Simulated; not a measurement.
# Al2Sn2Mg3, r2SCAN: a self-consistent calculation at fixed positions

Program: an electronic-structure code (development build), plane waves with its own PAW datasets. The cell is a known structure type with other elements put in, then strained and with its atoms displaced. It was generated, and needn't be a real material.

## Input

Lengths are in Å, energies in eV and positions fractional. Keys for the starting density, mixing and convergence are left out.

```yaml
crystal:
  lattice:
    - [-0.091049, -0.001605, 4.50699]
    - [3.946449, 0.041496, -0.079977]
    - [2.111939, 9.24368, -2.29665]
  atoms:
    - { symbol: Al, position: [0.432235, 0.045126, 0.883862] }
    - { symbol: Al, position: [0.557408, 0.936357, 0.126213] }
    - { symbol: Sn, position: [0.362784, 0.634471, 0.727776] }
    - { symbol: Sn, position: [0.642674, 0.359643, 0.27971] }
    - { symbol: Mg, position: [0.008357, 0.490308, 0.004088] }
    - { symbol: Mg, position: [0.174812, 0.839521, 0.368318] }
    - { symbol: Mg, position: [0.807618, 0.171873, 0.635409] }
kpoints:
  mp_grid: { grid: [4, 5, 2], shift: [0.0, 0.0, 0.0] }
magnetization:
  spin_polarized: false
scf:
  occupations: { method: fermi_dirac }
  lower_state_search: "off"
hamiltonian:
  pseudopotentials: { kind: paw }
  xc: r2scan
basis:
  ecutwfc: 500
```

## Result

- Free energy: -18935.4935 eV per cell, -2705.0705 eV per atom (its zero depends on the PAW datasets)
- Energy extrapolated to zero smearing: -18935.4596 eV per cell
- Valence electrons: 64
- k-points at the start of the run: 22
- Spin: not polarised

Electrons near each atom are the smooth valence density's integral over a sphere (radii in Å: Al 1.40, Sn 1.40, Mg 1.40). The spheres may overlap, only waves up to 11 Å⁻¹ are summed, and the values aren't ionic charges.

| Atom | Electrons |
|---|---|
| Al 1 | 2.47 |
| Al 2 | 2.50 |
| Sn 3 | 12.54 |
| Sn 4 | 12.56 |
| Mg 5 | 8.69 |
| Mg 6 | 8.71 |
| Mg 7 | 8.70 |

Long-wave Fourier components of the smooth valence density, as its integral over the cell times exp(-iG·r), in electrons:

| h k l | d, Å | Re | Im |
|---|---|---|---|
| 0 0 1 | 9.221 | -3.72 | -0.11 |
| 0 0 2 | 4.610 | -14.0 | 0.58 |
| 1 0 -1 | 4.376 | -1.86 | -0.03 |
| 1 0 0 | 4.375 | -1.51 | 0.08 |
| 0 1 1 | 3.873 | -13.7 | -0.38 |
| 0 1 0 | 3.840 | -10.6 | -0.86 |
| 1 0 -2 | 3.633 | 8.50 | -0.75 |
| 1 0 1 | 3.633 | 8.75 | -1.90 |
| 0 1 2 | 3.351 | -4.65 | 0.28 |
| 0 1 -1 | 3.288 | -5.68 | 0.43 |
| 0 0 3 | 3.074 | 25.9 | -1.45 |
| 1 -1 -1 | 3.028 | 22.4 | 1.87 |
| 1 1 0 | 2.909 | 21.8 | 0.15 |
| 1 -1 -2 | 2.891 | -20.2 | -0.79 |

This state isn't known to be the ground state.
